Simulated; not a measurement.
# UCO5, r2SCAN: a self-consistent calculation at fixed positions

Program: an electronic-structure code (development build), plane waves with its own PAW datasets. The cell matches entry 9004535 of the Crystallography Open Database, at 1.000 times its volume per atom.

## Input

Lengths are in Å, energies in eV and positions fractional. Keys for the starting density, mixing and convergence are left out.

```yaml
crystal:
  lattice:
    - [-2.42, 4.6365, 2.149]
    - [2.42, -4.6365, 2.149]
    - [2.42, 4.6365, -2.149]
  atoms:
    - { symbol: U, position: [0.0, 0.0, 0.0] }
    - { symbol: C, position: [0.3864, 0.8864, 0.5] }
    - { symbol: O, position: [0.8071, 0.9951, 0.812] }
    - { symbol: O, position: [0.1831, 0.9951, 0.188] }
    - { symbol: O, position: [0.5066, 0.7704, 0.2638] }
    - { symbol: O, position: [0.5066, 0.2428, 0.7362] }
    - { symbol: O, position: [0.0795, 0.5795, 0.5] }
kpoints:
  mp_grid: { grid: [5, 6, 4], shift: [0.5, 0.0, 0.5] }
magnetization:
  spin_polarized: true
scf:
  occupations: { method: gaussian, width: 0.1819 }
hamiltonian:
  pseudopotentials: { kind: paw }
  xc: r2scan
basis:
  ecutwfc: 500
```

## Result

- Free energy: -17198.0410 eV per cell, -2456.8630 eV per atom (its zero depends on the PAW datasets)
- Energy extrapolated to zero smearing: -17198.0410 eV per cell
- Valence electrons: 48
- k-points at the start of the run: 60
- Spin: collinear, with every site's spin moment under 0.01 μB

Electrons near each atom are the smooth valence density's integral over a sphere (radii in Å: U 1.40, C 1.06, O 0.95). The spheres may overlap, only waves up to 11 Å⁻¹ are summed, and the values aren't ionic charges.

| Atom | Electrons |
|---|---|
| U 1 | 12.20 |
| C 2 | 6.09 |
| O 3 | 5.90 |
| O 4 | 5.90 |
| O 5 | 6.04 |
| O 6 | 6.04 |
| O 7 | 5.97 |

Long-wave Fourier components of the smooth valence density, as the integral over the cell of the density times exp(-iG·r), in electrons:

| h k l | d, Å | Re | Im |
|---|---|---|---|
| 1 -1 1 | 4.636 | 20.1 | 0.00 |
| 0 0 1 | 4.291 | 3.48 | 0.00 |
| 1 -1 0 | 4.291 | 3.48 | 0.00 |
| 0 1 -1 | 3.900 | 3.94 | -3.55 |
| 1 0 0 | 3.900 | 3.94 | -3.55 |
| 0 1 0 | 3.214 | 13.6 | 3.82 |
| 1 0 -1 | 3.214 | 13.6 | 3.82 |
| 0 1 -2 | 2.641 | -3.10 | 2.84 |
| 1 0 1 | 2.641 | -3.10 | 2.84 |
| 1 -2 1 | 2.641 | -3.10 | -2.84 |
| 2 -1 0 | 2.641 | -3.10 | 2.84 |
| 1 -1 2 | 2.605 | -9.80 | 0.00 |
| 2 -2 1 | 2.605 | -9.80 | 0.00 |
| 1 -2 2 | 2.509 | -9.06 | 2.87 |

This state isn't known to be the ground state. An open f shell has many self-consistent states, and a run often ends in a higher one.
